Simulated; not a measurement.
# Ga4Ni2Y2, PBE: a self-consistent calculation at fixed positions

Program: an electronic-structure code (development build), plane waves with its own PAW datasets. The cell is strained, with displaced atoms. It was generated, and needn't be a real material.

## Input

Lengths are in Å, energies in eV and positions fractional. Keys for the starting density, mixing and convergence are left out.

```yaml
crystal:
  lattice:
    - [4.250258, -0.0013, 0.049361]
    - [2.12671, -4.98162, -0.051784]
    - [-0.079102, -0.100736, -6.449911]
  atoms:
    - { symbol: Ga, position: [0.336515, 0.281297, 0.945786] }
    - { symbol: Ga, position: [0.615476, 0.721126, 0.439591] }
    - { symbol: Ga, position: [0.634961, 0.70389, 0.066731] }
    - { symbol: Ga, position: [0.342128, 0.283749, 0.552273] }
    - { symbol: Ni, position: [0.798476, 0.415563, 0.750079] }
    - { symbol: Ni, position: [0.177206, 0.576207, 0.260682] }
    - { symbol: "Y", position: [0.071657, 0.850238, 0.731924] }
    - { symbol: "Y", position: [0.929601, 0.1338, 0.250233] }
kpoints:
  mp_grid: { grid: [5, 4, 3], shift: [0.5, 0.0, 0.0] }
magnetization:
  spin_polarized: false
scf:
  occupations: { method: fermi_dirac }
  lower_state_search: "off"
hamiltonian:
  pseudopotentials: { kind: paw }
  xc: pbe
basis:
  ecutwfc: 420
```

## Result

- Free energy: -34513.7883 eV per cell, -4314.2235 eV per atom (its zero depends on the PAW datasets)
- Energy extrapolated to zero smearing: -34513.7293 eV per cell
- Valence electrons: 110
- k-points at the start of the run: 31
- Spin: not polarised

Electrons near each atom are the smooth valence density's integral over a sphere (radii in Å: Ga 1.40, Ni 1.38, Y 1.40). The spheres may overlap, only waves up to 11 Å⁻¹ are summed, and the values aren't ionic charges.

| Atom | Electrons |
|---|---|
| Ga 1 | 12.22 |
| Ga 2 | 12.35 |
| Ga 3 | 12.25 |
| Ga 4 | 12.32 |
| Ni 5 | 17.79 |
| Ni 6 | 17.88 |
| Y 7 | 8.95 |
| Y 8 | 8.96 |

Long-wave Fourier components of the smooth valence density, as its integral over the cell times exp(-iG·r), in electrons:

| h k l | d, Å | Re | Im |
|---|---|---|---|
| 0 0 1 | 6.446 | -2.40 | -1.46 |
| 0 1 0 | 4.979 | -27.9 | -0.41 |
| 0 1 1 | 4.001 | 18.1 | -1.22 |
| 1 1 0 | 3.910 | -9.69 | -2.36 |
| 1 0 0 | 3.907 | -1.98 | -2.09 |
| 0 1 -1 | 3.883 | -18.8 | -1.79 |
| 1 0 -1 | 3.393 | 11.0 | 1.89 |
| 1 1 -1 | 3.358 | -13.5 | -3.47 |
| 1 1 1 | 3.329 | 11.6 | 0.56 |
| 1 0 1 | 3.292 | -10.7 | 1.49 |
| 0 0 2 | 3.223 | -11.3 | 0.29 |
| 0 1 2 | 2.745 | 11.9 | -2.49 |
| 0 1 -2 | 2.668 | 10.7 | 0.23 |
| 1 2 0 | 2.617 | 17.1 | 2.57 |

This state isn't known to be the ground state.
